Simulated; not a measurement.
# Al2O2Br2, PBE: a self-consistent calculation at fixed positions

Program: an electronic-structure code (development build), plane waves with its own PAW datasets. The cell is a known structure type with other elements put in, then strained and with its atoms displaced. It was generated, and needn't be a real material.

## Input

Lengths are in Å, energies in eV and positions fractional. Keys for the starting density, mixing and convergence are left out.

```yaml
crystal:
  lattice:
    - [3.8556, 0.009007, -0.00906]
    - [0.008982, 3.822811, -0.009132]
    - [-0.019196, -0.019403, 8.339652]
  atoms:
    - { symbol: Al, position: [0.010043, 0.531478, 0.083555] }
    - { symbol: Al, position: [0.485644, 0.013742, 0.940843] }
    - { symbol: O, position: [0.012325, 0.987531, 0.945615] }
    - { symbol: O, position: [0.507977, 0.549359, 0.070092] }
    - { symbol: Br, position: [0.995953, 0.942677, 0.289486] }
    - { symbol: Br, position: [0.465527, 0.521917, 0.683129] }
kpoints:
  mp_grid: { grid: [5, 5, 2], shift: [0.0, 0.5, 0.0] }
magnetization:
  spin_polarized: false
scf:
  occupations: { method: fermi_dirac }
  lower_state_search: "off"
hamiltonian:
  pseudopotentials: { kind: paw }
  xc: pbe
basis:
  ecutwfc: 420
```

## Result

- Free energy: -7781.4318 eV per cell, -1296.9053 eV per atom (its zero depends on the PAW datasets)
- Energy extrapolated to zero smearing: -7781.4316 eV per cell
- Valence electrons: 32
- k-points at the start of the run: 26
- Spin: not polarised

Electrons near each atom are the smooth valence density's integral over a sphere (radii in Å: Al 1.40, O 0.95, Br 1.40). The spheres may overlap, only waves up to 11 Å⁻¹ are summed, and the values aren't ionic charges.

| Atom | Electrons |
|---|---|
| Al 1 | 2.57 |
| Al 2 | 2.40 |
| O 3 | 5.73 |
| O 4 | 5.73 |
| Br 5 | 6.15 |
| Br 6 | 6.00 |

Long-wave Fourier components of the smooth valence density, as its integral over the cell times exp(-iG·r), in electrons:

| h k l | d, Å | Re | Im |
|---|---|---|---|
| 0 0 1 | 8.339 | 10.6 | -1.11 |
| 0 0 2 | 4.170 | 1.58 | -2.22 |
| 1 0 0 | 3.856 | 0.12 | -1.07 |
| 0 1 0 | 3.823 | 0.01 | 4.15 |
| 1 0 -1 | 3.506 | -0.32 | 3.67 |
| 1 0 1 | 3.494 | 1.76 | -3.60 |
| 0 1 -1 | 3.481 | -0.37 | 3.77 |
| 0 1 1 | 3.469 | 2.50 | -1.10 |
| 1 0 -2 | 2.837 | -0.06 | -8.32 |
| 0 1 -2 | 2.824 | -0.36 | -9.18 |
| 1 0 2 | 2.824 | -0.07 | 8.56 |
| 0 1 2 | 2.811 | 1.13 | 9.31 |
| 0 0 3 | 2.780 | 7.22 | 0.51 |
| 1 1 0 | 2.721 | 12.3 | -0.35 |

This state isn't known to be the ground state.
